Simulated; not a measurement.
# Ru2Sb2, PBEsol +U: a self-consistent calculation at fixed positions

Program: an electronic-structure code (development build), plane waves with its own PAW datasets. The cell is a known structure type with other elements put in, at an estimated volume. It was generated, and needn't be a real material.

## Input

Lengths are in Å, energies in eV and positions fractional. Keys for the starting density, mixing and convergence are left out.

```yaml
crystal:
  lattice:
    - [5.6094711, 2.80473555, 2.80473555]
    - [2.80473555, 5.6094711, 2.80473555]
    - [2.80473555, 2.80473555, 5.6094711]
  atoms:
    - { symbol: Ru, position: [0.0, 0.0, 0.0], spin: 5.0 }
    - { symbol: Ru, position: [0.5, 0.5, 0.5], spin: -5.0 }
    - { symbol: Sb, position: [0.25, 0.25, 0.25] }
    - { symbol: Sb, position: [0.75, 0.75, 0.75] }
kpoints:
  mp_grid: { grid: [5, 5, 5], shift: [0.0, 0.0, 0.0] }
magnetization:
  spin_polarized: true
scf:
  occupations: { method: fermi_dirac, width: 0.054 }
hamiltonian:
  pseudopotentials: { kind: paw }
  xc: pbesol
  hubbard:
    projectors: all-electron-ortho-atomic
    sites: [{ species: Ru, l: d, u_eff: 1.57 }]
basis:
  ecutwfc: 420
```

## Result

- Free energy: -24444.0450 eV per cell, -6111.0112 eV per atom (its zero depends on the PAW datasets)
- Energy extrapolated to zero smearing: -24444.0214 eV per cell
- Valence electrons: 62
- k-points at the start of the run: 19
- Spin: collinear
- Total spin moment of the cell: about 0.0 μB

Electrons near each atom are the smooth valence density's integral over a sphere (radii in Å: Ru 1.40, Sb 1.40). The spheres may overlap, only waves up to 11 Å⁻¹ are summed, and the values aren't ionic charges. The spin moments are the program's own, from other spheres that don't overlap.

| Atom | Electrons | Spin moment, μB |
|---|---|---|
| Ru 1 | 15.02 | 0.01 |
| Ru 2 | 15.02 | -0.01 |
| Sb 3 | 13.07 | 0.00 |
| Sb 4 | 13.07 | 0.00 |

Long-wave Fourier components of the smooth valence density, as its integral over the cell times exp(-iG·r), in electrons:

| h k l | d, Å | Re | Im |
|---|---|---|---|
| 0 1 1 | 3.239 | 1.96 | 0.00 |
| 1 0 1 | 3.239 | 1.96 | 0.00 |
| 1 1 0 | 3.239 | 1.96 | 0.00 |
| 2 2 2 | 3.239 | 1.95 | 0.00 |
| 1 1 2 | 2.805 | 34.7 | 0.00 |
| 1 2 1 | 2.805 | 34.7 | 0.00 |
| 2 1 1 | 2.805 | 34.7 | 0.00 |
| 0 1 -1 | 1.983 | 23.1 | 0.00 |
| 1 0 -1 | 1.983 | 23.1 | 0.00 |
| 1 -1 0 | 1.983 | 23.1 | 0.00 |
| 3 2 3 | 1.983 | 23.1 | 0.00 |
| 3 3 2 | 1.983 | 23.1 | 0.00 |
| 2 3 3 | 1.983 | 23.1 | 0.00 |
| 0 0 2 | 1.691 | -1.05 | 0.00 |

This state isn't known to be the ground state.
